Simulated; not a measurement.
# AgYO4Bi2, a composed functional: a self-consistent calculation at fixed positions

Program: an electronic-structure code (development build), plane waves with its own PAW datasets. The cell is a known structure type with other elements put in, at an estimated volume. It was generated, and needn't be a real material.

## Input

Lengths are in Å, energies in eV and positions fractional. Keys for the starting density, mixing and convergence are left out.

```yaml
crystal:
  lattice:
    - [3.723351, 0.0, 0.0]
    - [0.0, 3.723351, 0.0]
    - [0.0, 0.0, 8.802049]
  atoms:
    - { symbol: Ag, position: [0.0, 0.0, 0.5] }
    - { symbol: "Y", position: [0.0, 0.0, 0.0] }
    - { symbol: O, position: [0.5, 0.0, 0.85] }
    - { symbol: O, position: [0.0, 0.5, 0.85] }
    - { symbol: O, position: [0.5, 0.0, 0.15] }
    - { symbol: O, position: [0.0, 0.5, 0.15] }
    - { symbol: Bi, position: [0.5, 0.5, 0.728] }
    - { symbol: Bi, position: [0.5, 0.5, 0.272] }
kpoints:
  mp_grid: { grid: [5, 5, 2], shift: [0.5, 0.5, 0.5] }
magnetization:
  spin_polarized: false
scf:
  occupations: { method: gaussian, width: 0.1197 }
  lower_state_search: "off"
hamiltonian:
  pseudopotentials: { kind: paw }
  xc:
    exchange: { pbe: { weight: 1.0, kappa: 0.746, mu: 0.1251 } }
    correlation: pbesol
basis:
  ecutwfc: 420
```

## Result

- Free energy: -38053.5061 eV per cell, -4756.6883 eV per atom (its zero depends on the PAW datasets)
- Energy extrapolated to zero smearing: -38053.5034 eV per cell
- Valence electrons: 84
- k-points at the start of the run: 6
- Spin: not polarised

Electrons near each atom are the smooth valence density's integral over a sphere (radii in Å: Ag 1.40, Y 1.40, O 0.95, Bi 1.40). The spheres may overlap, only waves up to 11 Å⁻¹ are summed, and the values aren't ionic charges.

| Atom | Electrons |
|---|---|
| Ag 1 | 17.98 |
| Y 2 | 9.22 |
| O 3 | 5.77 |
| O 4 | 5.77 |
| O 5 | 5.77 |
| O 6 | 5.77 |
| Bi 7 | 12.97 |
| Bi 8 | 12.97 |

Long-wave Fourier components of the smooth valence density, as its integral over the cell times exp(-iG·r), in electrons:

| h k l | d, Å | Re | Im |
|---|---|---|---|
| 0 0 1 | 8.802 | 1.75 | 0.00 |
| 0 0 2 | 4.401 | -4.02 | 0.00 |
| 0 1 0 | 3.723 | 2.02 | 0.00 |
| 1 0 0 | 3.723 | 2.02 | 0.00 |
| 0 1 1 | 3.429 | -5.07 | 0.00 |
| 0 1 -1 | 3.429 | -5.07 | 0.00 |
| 1 0 1 | 3.429 | -5.07 | 0.00 |
| 1 0 -1 | 3.429 | -5.07 | 0.00 |
| 0 0 3 | 2.934 | -18.0 | 0.00 |
| 0 1 2 | 2.842 | 31.4 | 0.00 |
| 0 1 -2 | 2.842 | 31.4 | 0.00 |
| 1 0 2 | 2.842 | 31.4 | 0.00 |
| 1 0 -2 | 2.842 | 31.4 | 0.00 |
| 1 1 0 | 2.633 | 12.9 | 0.00 |

This state isn't known to be the ground state.
